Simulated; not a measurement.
# Br2Li2O4H8, r2SCAN: a self-consistent calculation at fixed positions

Program: an electronic-structure code (development build), plane waves with its own PAW datasets. The cell comes from a database entry, at a slightly scaled volume.

## Input

Lengths are in Å, energies in eV and positions fractional. Keys for the starting density, mixing and convergence are left out.

```yaml
crystal:
  lattice:
    - [5.362516, 0.0, 0.0]
    - [2.67714, 5.892707, 0.0]
    - [0.897112, 2.747307, 5.801425]
  atoms:
    - { symbol: Br, position: [0.25544, 0.12204, 0.23322] }
    - { symbol: Br, position: [0.74456, 0.87796, 0.76678] }
    - { symbol: Li, position: [0.309, 0.378, 0.483] }
    - { symbol: Li, position: [0.691, 0.622, 0.517] }
    - { symbol: O, position: [0.9858, 0.7182, 0.2951] }
    - { symbol: O, position: [0.0142, 0.2818, 0.7049] }
    - { symbol: O, position: [0.6131, 0.4807, 0.2914] }
    - { symbol: O, position: [0.3869, 0.5193, 0.7086] }
    - { symbol: H, position: [0.978946, 0.862133, 0.315071] }
    - { symbol: H, position: [0.021054, 0.137867, 0.684929] }
    - { symbol: H, position: [0.808113, 0.371732, 0.301509] }
    - { symbol: H, position: [0.191887, 0.628268, 0.698491] }
    - { symbol: H, position: [0.58352, 0.622471, 0.138905] }
    - { symbol: H, position: [0.41648, 0.377529, 0.861095] }
    - { symbol: H, position: [0.967163, 0.779301, 0.127484] }
    - { symbol: H, position: [0.032837, 0.220699, 0.872516] }
kpoints:
  mp_grid: { grid: [4, 4, 3], shift: [0.0, 0.0, 0.0] }
magnetization:
  spin_polarized: false
scf:
  occupations: { method: cold, width: 0.0787 }
  lower_state_search: "off"
hamiltonian:
  pseudopotentials: { kind: paw }
  xc: r2scan
basis:
  ecutwfc: 500
```

## Result

- Free energy: -8407.1877 eV per cell, -525.4492 eV per atom (its zero depends on the PAW datasets)
- Energy extrapolated to zero smearing: -8407.1877 eV per cell
- Valence electrons: 52
- k-points at the start of the run: 26
- Spin: not polarised

Electrons near each atom are the smooth valence density's integral over a sphere (radii in Å: Br 1.40, Li 1.40, O 0.95, H 0.66). The spheres may overlap, only waves up to 11 Å⁻¹ are summed, and the values aren't ionic charges.

| Atom | Electrons |
|---|---|
| Br 1 | 6.11 |
| Br 2 | 6.11 |
| Li 3 | 2.96 |
| Li 4 | 2.96 |
| O 5 | 6.02 |
| O 6 | 6.02 |
| O 7 | 6.01 |
| O 8 | 6.01 |
| H 9 | 1.01 |
| H 10 | 1.01 |
| H 11 | 1.01 |
| H 12 | 1.01 |
| H 13 | 1.01 |
| H 14 | 1.01 |
| H 15 | 1.01 |
| H 16 | 1.01 |

Long-wave Fourier components of the smooth valence density, as its integral over the cell times exp(-iG·r), in electrons:

| h k l | d, Å | Re | Im |
|---|---|---|---|
| 0 0 1 | 5.801 | -8.80 | 0.00 |
| 0 1 0 | 5.326 | -9.82 | 0.00 |
| 0 1 1 | 5.180 | 10.3 | 0.00 |
| 1 0 0 | 4.875 | 2.53 | 0.00 |
| 1 1 0 | 4.624 | -1.29 | 0.00 |
| 1 1 1 | 4.357 | -2.93 | 0.00 |
| 1 0 -1 | 3.838 | -0.32 | 0.00 |
| 1 0 1 | 3.635 | 0.99 | 0.00 |
| 0 1 -1 | 3.285 | 1.63 | 0.00 |
| 0 1 2 | 3.183 | -0.58 | 0.00 |
| 1 2 1 | 3.160 | 1.97 | 0.00 |
| 1 -1 -1 | 3.071 | 17.8 | 0.00 |
| 1 -1 0 | 3.044 | 13.8 | 0.00 |
| 0 2 1 | 2.945 | -5.73 | 0.00 |

This state isn't known to be the ground state.
